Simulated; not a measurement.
# HoAs2Co4, PBE +U: a self-consistent calculation at fixed positions

Program: an electronic-structure code (development build), plane waves with its own PAW datasets. The cell is a known structure type with other elements put in, then strained and with its atoms displaced. It was generated, and needn't be a real material.

## Input

Lengths are in Å, energies in eV and positions fractional. Keys for the starting density, mixing and convergence are left out.

```yaml
crystal:
  lattice:
    - [1.971635, 3.506586, 0.027416]
    - [-2.021097, 3.535143, 0.044033]
    - [-0.01442, -2.270518, 7.454327]
  atoms:
    - { symbol: Ho, position: [0.008806, 0.973389, 0.980593], spin: 4.0 }
    - { symbol: As, position: [0.24347, 0.282227, 0.741945], spin: 0.0 }
    - { symbol: As, position: [0.784682, 0.76643, 0.275046], spin: 0.0 }
    - { symbol: Co, position: [0.134966, 0.130818, 0.443793], spin: 3.0 }
    - { symbol: Co, position: [0.889825, 0.890593, 0.564379], spin: 3.0 }
    - { symbol: Co, position: [0.44798, 0.411083, 0.306005], spin: 3.0 }
    - { symbol: Co, position: [0.544622, 0.587561, 0.691989], spin: 3.0 }
kpoints:
  mp_grid: { grid: [5, 5, 3], shift: [0.0, 0.5, 0.0] }
magnetization:
  spin_polarized: true
scf:
  occupations: { method: fermi_dirac, width: 0.037 }
hamiltonian:
  pseudopotentials: { kind: paw }
  xc: pbe
  hubbard:
    projectors: all-electron-ortho-atomic
    sites: [{ species: Ho, l: f, u_eff: 4.58 }]
basis:
  ecutwfc: 420
```

## Result

- Free energy: -41537.1721 eV per cell, -5933.8817 eV per atom (its zero depends on the PAW datasets)
- Energy extrapolated to zero smearing: -41537.1518 eV per cell
- Valence electrons: 119
- k-points at the start of the run: 38
- Spin: collinear
- Total spin moment of the cell: about 6.9 μB

Electrons near each atom are the smooth valence density's integral over a sphere (radii in Å: Ho 1.40, As 1.40, Co 1.39). The spheres may overlap, only waves up to 11 Å⁻¹ are summed, and the values aren't ionic charges. The spin moments are the program's own, from other spheres that don't overlap.

| Atom | Electrons | Spin moment, μB |
|---|---|---|
| Ho 1 | 18.72 | 3.96 |
| As 2 | 14.59 | -0.01 |
| As 3 | 14.65 | -0.01 |
| Co 4 | 17.08 | 1.06 |
| Co 5 | 17.18 | 1.04 |
| Co 6 | 16.98 | 0.39 |
| Co 7 | 17.01 | 0.46 |

Eigenvalues of the Hubbard occupation matrices (spin up; spin down):

- Ho 1 4f: 1.00 1.00 1.00 1.00 1.00 1.00 1.00; 0.01 0.02 0.03 0.04 1.00 1.00 1.00

Long-wave Fourier components of the smooth valence density, as its integral over the cell times exp(-iG·r), in electrons:

| h k l | d, Å | Re | Im |
|---|---|---|---|
| 0 0 1 | 7.477 | -25.0 | 3.19 |
| 0 0 2 | 3.738 | -8.17 | 4.81 |
| 1 1 -1 | 3.467 | -1.49 | -1.84 |
| 0 1 0 | 3.461 | 9.95 | 1.19 |
| 1 0 0 | 3.413 | 10.8 | -3.16 |
| 1 1 0 | 3.378 | 12.1 | 7.11 |
| 0 1 -1 | 3.320 | 3.01 | 3.17 |
| 1 0 -1 | 3.296 | -1.88 | -0.94 |
| 0 1 1 | 2.989 | 4.05 | 1.82 |
| 1 1 -2 | 2.954 | 16.5 | -2.86 |
| 1 0 1 | 2.944 | 10.6 | 0.57 |
| 1 1 1 | 2.797 | 17.5 | 4.07 |
| 0 1 -2 | 2.734 | 25.8 | -1.25 |
| 1 0 -2 | 2.732 | 27.1 | -3.54 |

This state isn't known to be the ground state. An open f shell has many self-consistent states, and a run often ends in a higher one.
